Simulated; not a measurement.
# Au6Ho2Sr2, PBE: a self-consistent calculation at fixed positions

Program: an electronic-structure code (development build), plane waves with its own PAW datasets. The cell is a known structure type with other elements put in, at an estimated volume. It was generated, and needn't be a real material.

## Input

Lengths are in Å, energies in eV and positions fractional. Keys for the starting density, mixing and convergence are left out.

```yaml
crystal:
  lattice:
    - [6.34055817, 0.0, 0.0]
    - [0.0, 6.34055817, 0.0]
    - [0.0, 0.0, 5.57569892]
  atoms:
    - { symbol: Au, position: [0.0, 0.5, 0.5] }
    - { symbol: Au, position: [0.0, 0.0, 0.5] }
    - { symbol: Au, position: [0.5, 0.0, 0.5] }
    - { symbol: Au, position: [0.5, 0.5, 0.5] }
    - { symbol: Au, position: [0.25, 0.25, 0.82043] }
    - { symbol: Au, position: [0.75, 0.75, 0.17957] }
    - { symbol: Ho, position: [0.25, 0.25, 0.2665] }
    - { symbol: Ho, position: [0.75, 0.75, 0.7335] }
    - { symbol: Sr, position: [0.25, 0.75, 0.0] }
    - { symbol: Sr, position: [0.75, 0.25, 0.0] }
kpoints:
  mp_grid: { grid: [3, 3, 3], shift: [0.0, 0.0, 0.0] }
magnetization:
  spin_polarized: true
scf:
  occupations: { method: fermi_dirac }
hamiltonian:
  pseudopotentials: { kind: paw }
  xc: pbe
basis:
  ecutwfc: 420
```

## Result

- Free energy: -108624.8365 eV per cell, -10862.4837 eV per atom (its zero depends on the PAW datasets)
- Energy extrapolated to zero smearing: -108624.7088 eV per cell
- Valence electrons: 176
- k-points at the start of the run: 14 (the crystal's symmetry wasn't imposed)
- Spin: collinear
- Total spin moment of the cell: about 7.4 μB

Electrons near each atom are the smooth valence density's integral over a sphere (radii in Å: Au 1.40, Ho 1.40, Sr 1.40). The spheres may overlap, only waves up to 11 Å⁻¹ are summed, and the values aren't ionic charges. The spin moments are the program's own, from other spheres that don't overlap.

| Atom | Electrons | Spin moment, μB |
|---|---|---|
| Au 1 | 17.99 | 0.01 |
| Au 2 | 17.99 | 0.01 |
| Au 3 | 17.99 | 0.01 |
| Au 4 | 17.99 | 0.01 |
| Au 5 | 18.01 | 0.01 |
| Au 6 | 18.01 | 0.01 |
| Ho 7 | 19.49 | 3.58 |
| Ho 8 | 19.49 | 3.58 |
| Sr 9 | 8.04 | 0.00 |
| Sr 10 | 8.04 | 0.00 |

Long-wave Fourier components of the smooth valence density, as its integral over the cell times exp(-iG·r), in electrons:

| h k l | d, Å | Re | Im |
|---|---|---|---|
| 0 0 1 | 5.576 | -40.0 | 0.00 |
| 1 1 0 | 4.484 | -50.4 | 0.00 |
| 1 -1 0 | 4.484 | 50.4 | 0.00 |
| 0 1 1 | 4.187 | -5.80 | 0.00 |
| 0 1 -1 | 4.187 | 5.80 | 0.00 |
| 1 0 1 | 4.187 | -5.80 | 0.00 |
| 1 0 -1 | 4.187 | 5.80 | 0.00 |
| 1 1 1 | 3.494 | 2.42 | 0.00 |
| 1 1 -1 | 3.494 | 2.42 | 0.00 |
| 1 -1 1 | 3.494 | -2.43 | 0.00 |
| 1 -1 -1 | 3.494 | -2.42 | 0.00 |
| 0 2 0 | 3.170 | -13.3 | 0.00 |
| 2 0 0 | 3.170 | -13.3 | 0.00 |
| 0 0 2 | 2.788 | 13.6 | 0.00 |

This state isn't known to be the ground state. An open f shell has many self-consistent states, and a run often ends in a higher one.
